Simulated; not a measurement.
# O2Cl2Ti2, a composed functional: a self-consistent calculation at fixed positions

Program: an electronic-structure code (development build), plane waves with its own PAW datasets. The cell is strained, with displaced atoms. It was generated, and needn't be a real material.

## Input

Lengths are in Å, energies in eV and positions fractional. Keys for the starting density, mixing and convergence are left out.

```yaml
crystal:
  lattice:
    - [3.810202, 0.074163, -0.020239]
    - [0.065838, 3.38249, -0.159511]
    - [-0.043006, -0.381811, 7.866394]
  atoms:
    - { symbol: O, position: [0.789528, 0.740652, 0.947434], spin: 0.0 }
    - { symbol: O, position: [0.234652, 0.251391, 0.054168], spin: 0.0 }
    - { symbol: Cl, position: [0.247146, 0.22439, 0.659422], spin: 0.0 }
    - { symbol: Cl, position: [0.752928, 0.736107, 0.32863], spin: 0.0 }
    - { symbol: Ti, position: [0.262436, 0.769002, 0.878678], spin: 1.0 }
    - { symbol: Ti, position: [0.726838, 0.25485, 0.116035], spin: 1.0 }
kpoints:
  mp_grid: { grid: [5, 5, 3], shift: [0, 0, 0] }
magnetization:
  spin_polarized: true
scf:
  occupations: { method: fermi_dirac }
hamiltonian:
  pseudopotentials: { kind: paw }
  xc: { preset: r2scan0, exx: 0.109 }
basis:
  ecutwfc: 500
```

## Result

- Free energy: -8321.6159 eV per cell, -1386.9360 eV per atom (its zero depends on the PAW datasets)
- Energy extrapolated to zero smearing: -8321.6157 eV per cell
- Valence electrons: 50
- k-points at the start of the run: 38
- Spin: collinear
- Total spin moment of the cell: about 2.0 μB

Electrons near each atom are the smooth valence density's integral over a sphere (radii in Å: O 0.95, Cl 1.28, Ti 1.40). The spheres may overlap, only waves up to 11 Å⁻¹ are summed, and the values aren't ionic charges. The spin moments are the program's own, from other spheres that don't overlap.

| Atom | Electrons | Spin moment, μB |
|---|---|---|
| O 1 | 5.82 | -0.01 |
| O 2 | 5.83 | 0.00 |
| Cl 3 | 6.29 | 0.01 |
| Cl 4 | 6.33 | 0.01 |
| Ti 5 | 11.29 | 0.67 |
| Ti 6 | 11.39 | 0.68 |

Long-wave Fourier components of the smooth valence density, as its integral over the cell times exp(-iG·r), in electrons:

| h k l | d, Å | Re | Im |
|---|---|---|---|
| 0 0 1 | 7.840 | 20.4 | -0.04 |
| 0 0 2 | 3.920 | 4.81 | -0.40 |
| 1 0 0 | 3.808 | 0.04 | -0.19 |
| 1 0 -1 | 3.436 | -14.5 | -0.29 |
| 1 0 1 | 3.414 | 14.9 | 0.89 |
| 0 1 0 | 3.369 | 0.63 | -0.04 |
| 0 1 -1 | 3.208 | 6.66 | -1.52 |
| 0 1 1 | 2.994 | -6.53 | 1.45 |
| 1 0 -2 | 2.742 | -1.96 | -0.84 |
| 1 0 2 | 2.720 | 3.84 | 0.86 |
| 0 1 -2 | 2.684 | 23.1 | -0.99 |
| 0 0 3 | 2.613 | 2.10 | 0.18 |
| 1 1 0 | 2.572 | -0.82 | -0.79 |
| 1 1 -1 | 2.503 | 2.99 | 0.07 |

This state isn't known to be the ground state. A hybrid can settle in a wrong state on a partly filled d or f shell, so these values are doubtful.
